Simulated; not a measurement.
# B2Au, a composed functional: a self-consistent calculation at fixed positions

Program: an electronic-structure code (development build), plane waves with its own PAW datasets. The cell is a known structure type with other elements put in, at an estimated volume. It was generated, and needn't be a real material.

## Input

Lengths are in Å, energies in eV and positions fractional. Keys for the starting density, mixing and convergence are left out.

```yaml
crystal:
  lattice:
    - [3.026556, 0.0, 0.0]
    - [-1.513278, 2.621074, 0.0]
    - [0.0, 0.0, 3.57057]
  atoms:
    - { symbol: B, position: [0.3333, 0.6667, 0.5] }
    - { symbol: B, position: [0.6666, 0.3333, 0.5] }
    - { symbol: Au, position: [0.0, 0.0, 0.0] }
kpoints:
  mp_grid: { grid: [7, 7, 5], shift: [0.0, 0.0, 0.5] }
magnetization:
  spin_polarized: false
scf:
  occupations: { method: fermi_dirac, width: 0.0525 }
  lower_state_search: "off"
hamiltonian:
  pseudopotentials: { kind: paw }
  xc: { exchange: { rpbe: 0.31, b88: 0.69 }, correlation: pbesol }
basis:
  ecutwfc: 420
```

## Result

- Free energy: -13509.5928 eV per cell, -4503.1976 eV per atom (its zero depends on the PAW datasets)
- Energy extrapolated to zero smearing: -13509.5870 eV per cell
- Valence electrons: 25
- k-points at the start of the run: 48
- Spin: not polarised

Electrons near each atom are the smooth valence density's integral over a sphere (radii in Å: B 1.15, Au 1.40). The spheres may overlap, only waves up to 11 Å⁻¹ are summed, and the values aren't ionic charges.

| Atom | Electrons |
|---|---|
| B 1 | 3.31 |
| B 2 | 3.31 |
| Au 3 | 18.07 |

Long-wave Fourier components of the smooth valence density, as its integral over the cell times exp(-iG·r), in electrons:

| h k l | d, Å | Re | Im |
|---|---|---|---|
| 0 0 1 | 3.571 | 9.73 | 0.00 |
| 1 0 0 | 2.621 | 9.16 | 0.00 |
| 1 -1 0 | 2.621 | 9.16 | 0.00 |
| 0 1 0 | 2.621 | 9.16 | 0.00 |
| 1 0 1 | 2.113 | 8.40 | 0.00 |
| 1 0 -1 | 2.113 | 8.40 | 0.00 |
| 1 -1 1 | 2.113 | 8.40 | 0.00 |
| 1 -1 -1 | 2.113 | 8.40 | 0.00 |
| 0 1 1 | 2.113 | 8.40 | 0.00 |
| 0 1 -1 | 2.113 | 8.40 | 0.00 |
| 0 0 2 | 1.785 | 6.64 | 0.00 |
| 2 -1 0 | 1.513 | 3.83 | 0.00 |
| 1 1 0 | 1.513 | 3.83 | 0.00 |
| 1 -2 0 | 1.513 | 3.83 | 0.00 |

This state isn't known to be the ground state.
